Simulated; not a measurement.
# Ho2Ga2, r2SCAN: a self-consistent calculation at fixed positions

Program: an electronic-structure code (development build), plane waves with its own PAW datasets. The cell is a known structure type with other elements put in, at an estimated volume. It was generated, and needn't be a real material.

## Input

Lengths are in Å, energies in eV and positions fractional. Keys for the starting density, mixing and convergence are left out.

```yaml
crystal:
  lattice:
    - [4.291381, 0.0, 0.0]
    - [2.14569, -5.416596, 0.0]
    - [0.0, 0.0, -4.062946]
  atoms:
    - { symbol: Ho, position: [0.138, 0.724, 0.75] }
    - { symbol: Ho, position: [0.862, 0.276, 0.25] }
    - { symbol: Ga, position: [0.417, 0.166, 0.75] }
    - { symbol: Ga, position: [0.583, 0.834, 0.25] }
kpoints:
  mp_grid: { grid: [5, 4, 5], shift: [0.5, 0.5, 0.0] }
magnetization:
  spin_polarized: false
scf:
  occupations: { method: fermi_dirac }
  lower_state_search: standard
hamiltonian:
  pseudopotentials: { kind: paw }
  xc: r2scan
basis:
  ecutwfc: 500
```

## Result

- Free energy: -30238.8809 eV per cell, -7559.7202 eV per atom (its zero depends on the PAW datasets)
- Energy extrapolated to zero smearing: -30238.4939 eV per cell
- Valence electrons: 68
- k-points at the start of the run: 50 (the crystal's symmetry wasn't imposed)
- Spin: not polarised

Electrons near each atom are the smooth valence density's integral over a sphere (radii in Å: Ho 1.40, Ga 1.40). The spheres may overlap, only waves up to 11 Å⁻¹ are summed, and the values aren't ionic charges.

| Atom | Electrons |
|---|---|
| Ho 1 | 18.89 |
| Ho 2 | 18.89 |
| Ga 3 | 12.17 |
| Ga 4 | 12.17 |

Long-wave Fourier components of the smooth valence density, as its integral over the cell times exp(-iG·r), in electrons:

| h k l | d, Å | Re | Im |
|---|---|---|---|
| 0 1 0 | 5.417 | 5.81 | 0.00 |
| 1 0 0 | 3.990 | 2.50 | 0.00 |
| 1 1 0 | 3.990 | 2.50 | 0.00 |
| 0 1 1 | 3.250 | -11.5 | 0.00 |
| 0 1 -1 | 3.250 | 11.5 | 0.00 |
| 1 0 1 | 2.847 | 28.7 | 0.00 |
| 1 0 -1 | 2.847 | -28.7 | 0.00 |
| 1 1 1 | 2.847 | -28.7 | 0.00 |
| 1 1 -1 | 2.847 | 28.7 | 0.00 |
| 1 -1 0 | 2.763 | -22.0 | 0.00 |
| 1 2 0 | 2.763 | -22.0 | 0.00 |
| 0 2 0 | 2.708 | -32.5 | 0.00 |
| 1 -1 1 | 2.285 | 26.3 | 0.00 |
| 1 -1 -1 | 2.285 | -26.3 | 0.00 |

This state isn't known to be the ground state.
